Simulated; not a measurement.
# KF, PBE: a self-consistent calculation at fixed positions

Program: an electronic-structure code (development build), plane waves with its own PAW datasets. The cell is a known structure type with other elements put in, then strained and with its atoms displaced. It was generated, and needn't be a real material.

## Input

Lengths are in Å, energies in eV and positions fractional. Keys for the starting density, mixing and convergence are left out.

```yaml
crystal:
  lattice:
    - [0.024497, 2.645573, 2.629943]
    - [2.768738, -0.001066, 2.655506]
    - [2.795673, 2.698071, -0.028001]
  atoms:
    - { symbol: K, position: [0.039572, 0.955358, 0.025542] }
    - { symbol: F, position: [0.475701, 0.473547, 0.532637] }
kpoints:
  mp_grid: { grid: [6, 6, 6], shift: [0.0, 0.0, 0.5] }
magnetization:
  spin_polarized: false
scf:
  occupations: { method: fermi_dirac }
  lower_state_search: "off"
hamiltonian:
  pseudopotentials: { kind: paw }
  xc: pbe
basis:
  ecutwfc: 420
```

## Result

- Free energy: -2348.7629 eV per cell, -1174.3814 eV per atom (its zero depends on the PAW datasets)
- Energy extrapolated to zero smearing: -2348.7629 eV per cell
- Valence electrons: 16
- k-points at the start of the run: 108
- Spin: not polarised

Electrons near each atom are the smooth valence density's integral over a sphere (radii in Å: K 1.40, F 0.96). The spheres may overlap, only waves up to 11 Å⁻¹ are summed, and the values aren't ionic charges.

| Atom | Electrons |
|---|---|
| K 1 | 7.87 |
| F 2 | 6.69 |

Long-wave Fourier components of the smooth valence density, as its integral over the cell times exp(-iG·r), in electrons:

| h k l | d, Å | Re | Im |
|---|---|---|---|
| 0 0 1 | 3.157 | -0.39 | 0.32 |
| 0 1 0 | 3.117 | -0.58 | 0.51 |
| 1 1 1 | 3.112 | -0.46 | -1.32 |
| 1 0 0 | 3.076 | -0.56 | -2.14 |
| 0 1 1 | 2.770 | 10.0 | 0.35 |
| 1 0 1 | 2.672 | 9.36 | -2.07 |
| 1 1 0 | 2.656 | 9.43 | 1.78 |
| 1 1 2 | 1.941 | 6.47 | -1.13 |
| 1 0 -1 | 1.918 | 6.22 | 1.09 |
| 1 2 1 | 1.917 | 6.29 | 1.45 |
| 1 -1 0 | 1.905 | 6.04 | -1.39 |
| 0 1 -1 | 1.903 | 5.89 | 2.49 |
| 2 1 1 | 1.865 | 5.88 | 0.03 |
| 0 1 2 | 1.670 | -1.09 | 0.68 |

This state isn't known to be the ground state.
